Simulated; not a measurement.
# Mn2Sr2Ga2, PBE0: a self-consistent calculation at fixed positions

Program: an electronic-structure code (development build), plane waves with its own PAW datasets. The cell is a known structure type with other elements put in, at an estimated volume. It was generated, and needn't be a real material.

## Input

Lengths are in Å, energies in eV and positions fractional. Keys for the starting density, mixing and convergence are left out.

```yaml
crystal:
  lattice:
    - [4.518564, 0.0, 0.0]
    - [0.0, 4.518564, 0.0]
    - [0.0, 0.0, 7.521223]
  atoms:
    - { symbol: Mn, position: [0.75, 0.25, 0.5] }
    - { symbol: Mn, position: [0.25, 0.75, 0.5] }
    - { symbol: Sr, position: [0.25, 0.25, 0.1702] }
    - { symbol: Sr, position: [0.75, 0.75, 0.8298] }
    - { symbol: Ga, position: [0.25, 0.25, 0.7145] }
    - { symbol: Ga, position: [0.75, 0.75, 0.2855] }
kpoints:
  mp_grid: { grid: [2, 2, 1], shift: [0, 0, 0] }
magnetization:
  spin_polarized: false
scf:
  occupations: { method: fermi_dirac }
hamiltonian:
  pseudopotentials: { kind: paw }
  xc: pbe0
basis:
  ecutwfc: 420
```

## Result

The hybrid ran on the mesh above. Its free energy and density were then corrected to a 4×4×3 mesh, by adding the change that a PBE run showed between the two meshes.

- Free energy: -22451.1970 eV per cell, -3741.8662 eV per atom (its zero depends on the PAW datasets)
- Valence electrons: 76
- k-points at the start of the run: 3
- Spin: not polarised

Electrons near each atom are the smooth valence density's integral over a sphere (radii in Å: Mn 1.40, Sr 1.40, Ga 1.40). The spheres may overlap, only waves up to 11 Å⁻¹ are summed, and the values aren't ionic charges.

| Atom | Electrons |
|---|---|
| Mn 1 | 14.07 |
| Mn 2 | 14.07 |
| Sr 3 | 8.00 |
| Sr 4 | 8.00 |
| Ga 5 | 11.98 |
| Ga 6 | 11.98 |

Long-wave Fourier components of the smooth valence density, as its integral over the cell times exp(-iG·r), in electrons:

| h k l | d, Å | Re | Im |
|---|---|---|---|
| 0 0 1 | 7.521 | -25.3 | 0.00 |
| 0 1 1 | 3.873 | 9.71 | 0.00 |
| 0 1 -1 | 3.873 | -9.71 | 0.00 |
| 1 0 1 | 3.873 | 9.71 | 0.00 |
| 1 0 -1 | 3.873 | -9.71 | 0.00 |
| 0 0 2 | 3.761 | -1.32 | 0.00 |
| 1 1 0 | 3.195 | -7.23 | 0.00 |
| 1 -1 0 | 3.195 | 7.23 | 0.00 |
| 1 1 1 | 2.941 | -20.9 | 0.00 |
| 1 1 -1 | 2.941 | -20.9 | 0.00 |
| 1 -1 1 | 2.941 | 20.9 | 0.00 |
| 1 -1 -1 | 2.941 | 20.9 | 0.00 |
| 0 1 2 | 2.890 | -15.0 | 0.00 |
| 0 1 -2 | 2.890 | 15.0 | 0.00 |

A later search on this cell and these settings reached a state 22 meV per atom lower, so the state above isn't the ground state.
